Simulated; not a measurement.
# Pb2W2Bi2O2, a composed functional: a self-consistent calculation at fixed positions

Program: an electronic-structure code (development build), plane waves with its own PAW datasets. The cell is a known structure type with other elements put in, at an estimated volume. It was generated, and needn't be a real material.

## Input

Lengths are in Å, energies in eV and positions fractional. Keys for the starting density, mixing and convergence are left out.

```yaml
crystal:
  lattice:
    - [3.97640007, 0.0, 0.0]
    - [0.0, 3.97640007, 0.0]
    - [0.0, 0.0, 11.05720777]
  atoms:
    - { symbol: Pb, position: [0.25, 0.25, 0.8912] }
    - { symbol: Pb, position: [0.75, 0.75, 0.1088] }
    - { symbol: W, position: [0.25, 0.25, 0.3447] }
    - { symbol: W, position: [0.75, 0.75, 0.6553] }
    - { symbol: Bi, position: [0.25, 0.25, 0.596] }
    - { symbol: Bi, position: [0.75, 0.75, 0.404] }
    - { symbol: O, position: [0.75, 0.25, 0.0] }
    - { symbol: O, position: [0.25, 0.75, 0.0] }
kpoints:
  mp_grid: { grid: [5, 5, 2], shift: [0.5, 0.5, 0.0] }
magnetization:
  spin_polarized: false
scf:
  occupations: { method: fermi_dirac, width: 0.0271 }
  lower_state_search: "off"
hamiltonian:
  pseudopotentials: { kind: paw }
  xc: { exchange: { pbe: 0.72, b88: 0.28 }, correlation: pbe }
basis:
  ecutwfc: 420
```

## Result

- Free energy: -70571.4369 eV per cell, -8821.4296 eV per atom (its zero depends on the PAW datasets)
- Energy extrapolated to zero smearing: -70571.4221 eV per cell
- Valence electrons: 98
- k-points at the start of the run: 12
- Spin: not polarised

Electrons near each atom are the smooth valence density's integral over a sphere (radii in Å: Pb 1.40, W 1.40, Bi 1.40, O 0.95). The spheres may overlap, only waves up to 11 Å⁻¹ are summed, and the values aren't ionic charges.

| Atom | Electrons |
|---|---|
| Pb 1 | 11.98 |
| Pb 2 | 11.98 |
| W 3 | 12.22 |
| W 4 | 12.22 |
| Bi 5 | 13.06 |
| Bi 6 | 13.06 |
| O 7 | 5.62 |
| O 8 | 5.62 |

Long-wave Fourier components of the smooth valence density, as its integral over the cell times exp(-iG·r), in electrons:

| h k l | d, Å | Re | Im |
|---|---|---|---|
| 0 0 1 | 11.057 | -5.93 | 0.00 |
| 0 0 2 | 5.529 | 16.0 | 0.00 |
| 0 1 1 | 3.742 | 7.61 | 0.00 |
| 0 1 -1 | 3.742 | -7.61 | 0.00 |
| 1 0 1 | 3.742 | 7.61 | 0.00 |
| 1 0 -1 | 3.742 | -7.61 | 0.00 |
| 0 0 3 | 3.686 | 23.5 | 0.00 |
| 0 1 2 | 3.228 | 14.7 | 0.00 |
| 0 1 -2 | 3.228 | -14.7 | 0.00 |
| 1 0 2 | 3.228 | 14.7 | 0.00 |
| 1 0 -2 | 3.228 | -14.7 | 0.00 |
| 1 1 0 | 2.812 | -33.4 | 0.00 |
| 1 -1 0 | 2.812 | 33.4 | 0.00 |
| 0 0 4 | 2.764 | -24.4 | 0.00 |

This state isn't known to be the ground state.
